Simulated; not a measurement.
# Tl2Ti2P2S10, r2SCAN: a self-consistent calculation at fixed positions

Program: an electronic-structure code (development build), plane waves with its own PAW datasets. The cell is a slab in vacuum. It was generated, and needn't be a real material.

## Input

Lengths are in Å, energies in eV and positions fractional. Keys for the starting density, mixing and convergence are left out.

```yaml
crystal:
  lattice:
    - [9.162062, 0.0, 0.0]
    - [-2.007054, -6.931213, 0.0]
    - [0.0, 0.0, 21.45849117]
  atoms:
    - { symbol: Tl, position: [0.532075, 0.300353, 0.42759527] }
    - { symbol: Tl, position: [0.395039, 0.669031, 0.56034056] }
    - { symbol: Ti, position: [0.977303, 0.263357, 0.50500717] }
    - { symbol: Ti, position: [0.949765, 0.680861, 0.50690984] }
    - { symbol: P, position: [0.213325, 0.07682, 0.57067898] }
    - { symbol: P, position: [0.715279, 0.887707, 0.44111419] }
    - { symbol: S, position: [0.132287, 0.054249, 0.47141535] }
    - { symbol: S, position: [0.748936, 0.88825, 0.52555534] }
    - { symbol: S, position: [0.115374, 0.534436, 0.45675209] }
    - { symbol: S, position: [0.805715, 0.393362, 0.55297114] }
    - { symbol: S, position: [0.116954, 0.269705, 0.60388641] }
    - { symbol: S, position: [0.792946, 0.660835, 0.39611359] }
    - { symbol: S, position: [0.804094, 0.162255, 0.40792445] }
    - { symbol: S, position: [0.112525, 0.797365, 0.60046949] }
    - { symbol: S, position: [0.440231, 0.134572, 0.57445536] }
    - { symbol: S, position: [0.464066, 0.80427, 0.42776174] }
kpoints:
  mp_grid: { grid: [2, 3, 1], shift: [0.0, 0.5, 0.0] }
magnetization:
  spin_polarized: false
scf:
  occupations: { method: fermi_dirac }
  lower_state_search: "off"
hamiltonian:
  pseudopotentials: { kind: paw }
  xc: r2scan
efield:
  axis: 3
  dipole_correction: true
basis:
  ecutwfc: 500
```

## Result

- Free energy: -38513.3038 eV per cell, -2407.0815 eV per atom (its zero depends on the PAW datasets)
- Energy extrapolated to zero smearing: -38513.2883 eV per cell
- Valence electrons: 120
- k-points at the start of the run: 4
- Spin: not polarised

Electrons near each atom are the smooth valence density's integral over a sphere (radii in Å: Tl 1.40, Ti 1.40, P 1.39, S 1.32). The spheres may overlap, only waves up to 11 Å⁻¹ are summed, and the values aren't ionic charges.

| Atom | Electrons |
|---|---|
| Tl 1 | 11.13 |
| Tl 2 | 11.14 |
| Ti 3 | 11.01 |
| Ti 4 | 10.75 |
| P 5 | 5.50 |
| P 6 | 5.60 |
| S 7 | 5.34 |
| S 8 | 5.72 |
| S 9 | 5.35 |
| S 10 | 5.35 |
| S 11 | 5.53 |
| S 12 | 5.26 |
| S 13 | 5.44 |
| S 14 | 5.43 |
| S 15 | 5.40 |
| S 16 | 5.22 |

Long-wave Fourier components of the smooth valence density, as its integral over the cell times exp(-iG·r), in electrons:

| h k l | d, Å | Re | Im |
|---|---|---|---|
| 0 0 1 | 21.459 | -109 | 0.87 |
| 0 0 2 | 10.729 | 78.7 | -1.53 |
| 1 0 0 | 8.800 | 11.1 | 2.99 |
| 1 0 1 | 8.142 | 1.77 | 1.98 |
| 1 0 -1 | 8.142 | -24.4 | -8.06 |
| 0 0 3 | 7.153 | -41.9 | 1.99 |
| 0 1 0 | 6.931 | -2.01 | -0.69 |
| 1 0 2 | 6.804 | -8.08 | -4.62 |
| 1 0 -2 | 6.804 | 32.5 | 11.1 |
| 0 1 1 | 6.596 | 0.50 | 1.32 |
| 0 1 -1 | 6.596 | 3.86 | -0.54 |
| 1 -1 0 | 6.375 | -4.06 | 0.82 |
| 1 -1 1 | 6.111 | 2.55 | -2.17 |
| 1 -1 -1 | 6.111 | 5.56 | -0.76 |

This state isn't known to be the ground state.
